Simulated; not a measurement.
# Tl3GeSe3, a composed functional: a self-consistent calculation at fixed positions

Program: an electronic-structure code (development build), plane waves with its own PAW datasets. The cell is a known structure type with other elements put in, then strained and with its atoms displaced. It was generated, and needn't be a real material.

## Input

Lengths are in Å, energies in eV and positions fractional. Keys for the starting density, mixing and convergence are left out.

```yaml
crystal:
  lattice:
    - [6.026483, 0.052847, 0.129633]
    - [-1.597141, 5.895316, 0.075357]
    - [-1.551584, -2.136102, 5.319819]
  atoms:
    - { symbol: Tl, position: [0.019149, 0.040497, 0.626541] }
    - { symbol: Tl, position: [0.618222, 0.014148, 0.019366] }
    - { symbol: Tl, position: [0.976254, 0.62168, 0.032747] }
    - { symbol: Ge, position: [0.469005, 0.477836, 0.458852] }
    - { symbol: Se, position: [0.446173, 0.437575, 0.060251] }
    - { symbol: Se, position: [0.044973, 0.424049, 0.423174] }
    - { symbol: Se, position: [0.433759, 0.057797, 0.456456] }
kpoints:
  mp_grid: { grid: [4, 3, 4], shift: [0.0, 0.5, 0.5] }
magnetization:
  spin_polarized: false
scf:
  occupations: { method: gaussian, width: 0.0856 }
  lower_state_search: "off"
hamiltonian:
  pseudopotentials: { kind: paw }
  xc:
    exchange: { pbe: { weight: 1.0, kappa: 0.925, mu: 0.2284 } }
    correlation: pbe
basis:
  ecutwfc: 420
```

## Result

- Free energy: -55116.8196 eV per cell, -7873.8314 eV per atom (its zero depends on the PAW datasets)
- Energy extrapolated to zero smearing: -55116.8039 eV per cell
- Valence electrons: 101
- k-points at the start of the run: 24
- Spin: not polarised

Electrons near each atom are the smooth valence density's integral over a sphere (radii in Å: Tl 1.40, Ge 1.40, Se 1.40). The spheres may overlap, only waves up to 11 Å⁻¹ are summed, and the values aren't ionic charges.

| Atom | Electrons |
|---|---|
| Tl 1 | 11.24 |
| Tl 2 | 11.22 |
| Tl 3 | 11.19 |
| Ge 4 | 12.94 |
| Se 5 | 15.08 |
| Se 6 | 15.02 |
| Se 7 | 14.97 |

Long-wave Fourier components of the smooth valence density, as its integral over the cell times exp(-iG·r), in electrons:

| h k l | d, Å | Re | Im |
|---|---|---|---|
| 0 1 0 | 5.533 | -11.4 | -14.8 |
| 1 0 0 | 5.495 | -11.6 | -9.26 |
| 0 0 1 | 5.390 | -11.5 | -14.5 |
| 1 -1 0 | 4.802 | 1.74 | -0.75 |
| 0 1 -1 | 4.794 | -2.31 | -2.38 |
| 1 0 -1 | 4.720 | -1.26 | 4.60 |
| 1 1 -1 | 3.618 | -2.83 | 9.24 |
| 1 -1 1 | 3.607 | 0.11 | 4.35 |
| 1 -1 -1 | 3.565 | 0.20 | -9.31 |
| 1 1 0 | 3.367 | -9.21 | 15.6 |
| 1 0 1 | 3.330 | -7.06 | 21.4 |
| 0 1 1 | 3.321 | -7.94 | 25.6 |
| 0 2 -1 | 2.912 | -18.6 | 5.00 |
| 1 -2 0 | 2.900 | -20.1 | -1.63 |

This state isn't known to be the ground state.
